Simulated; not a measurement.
# Sr2Ag2Bi, a composed functional: a self-consistent calculation at fixed positions

Program: an electronic-structure code (development build), plane waves with its own PAW datasets. The cell is a crystal's, with a point defect. It was generated, and needn't be a real material.

## Input

Lengths are in Å, energies in eV and positions fractional. Keys for the starting density, mixing and convergence are left out.

```yaml
crystal:
  lattice:
    - [4.937551, 0.034393, 0.028483]
    - [-2.43899, 4.206771, 0.051933]
    - [0.049535, 0.132889, 8.433381]
  atoms:
    - { symbol: Sr, position: [0.010727, 0.975849, 0.011798] }
    - { symbol: Sr, position: [0.006245, 0.994875, 0.499143] }
    - { symbol: Ag, position: [0.340843, 0.662034, 0.245944] }
    - { symbol: Ag, position: [0.685874, 0.318392, 0.760431] }
    - { symbol: Bi, position: [0.349066, 0.675741, 0.745695] }
kpoints:
  mp_grid: { grid: [4, 4, 2], shift: [0.5, 0.5, 0.0] }
magnetization:
  spin_polarized: false
scf:
  occupations: { method: cold, width: 0.1278 }
  lower_state_search: "off"
hamiltonian:
  pseudopotentials: { kind: paw }
  xc: { exchange: rpw86, correlation: lda }
basis:
  ecutwfc: 420
```

## Result

- Free energy: -35212.5524 eV per cell, -7042.5105 eV per atom (its zero depends on the PAW datasets)
- Energy extrapolated to zero smearing: -35212.5491 eV per cell
- Valence electrons: 73
- k-points at the start of the run: 16
- Spin: not polarised

Electrons near each atom are the smooth valence density's integral over a sphere (radii in Å: Sr 1.40, Ag 1.40, Bi 1.40). The spheres may overlap, only waves up to 11 Å⁻¹ are summed, and the values aren't ionic charges.

| Atom | Electrons |
|---|---|
| Sr 1 | 7.98 |
| Sr 2 | 7.98 |
| Ag 3 | 18.02 |
| Ag 4 | 18.15 |
| Bi 5 | 13.05 |

Long-wave Fourier components of the smooth valence density, as its integral over the cell times exp(-iG·r), in electrons:

| h k l | d, Å | Re | Im |
|---|---|---|---|
| 0 0 1 | 8.430 | 1.25 | 12.9 |
| 1 0 0 | 4.288 | -7.95 | -8.30 |
| 1 -1 0 | 4.237 | -9.47 | 10.2 |
| 0 1 0 | 4.222 | -6.72 | 9.88 |
| 0 0 2 | 4.215 | -28.7 | -0.23 |
| 1 0 1 | 3.862 | -18.2 | -3.46 |
| 0 1 1 | 3.823 | 16.4 | -3.43 |
| 1 -1 -1 | 3.795 | -15.9 | 7.03 |
| 1 0 -1 | 3.783 | 17.2 | 4.64 |
| 1 -1 1 | 3.776 | 14.2 | -9.92 |
| 0 1 -1 | 3.729 | -17.3 | 3.12 |
| 1 0 2 | 3.045 | 23.4 | 4.36 |
| 0 1 2 | 3.031 | 27.4 | -6.36 |
| 1 -1 -2 | 2.997 | 24.6 | -9.11 |

This state isn't known to be the ground state.
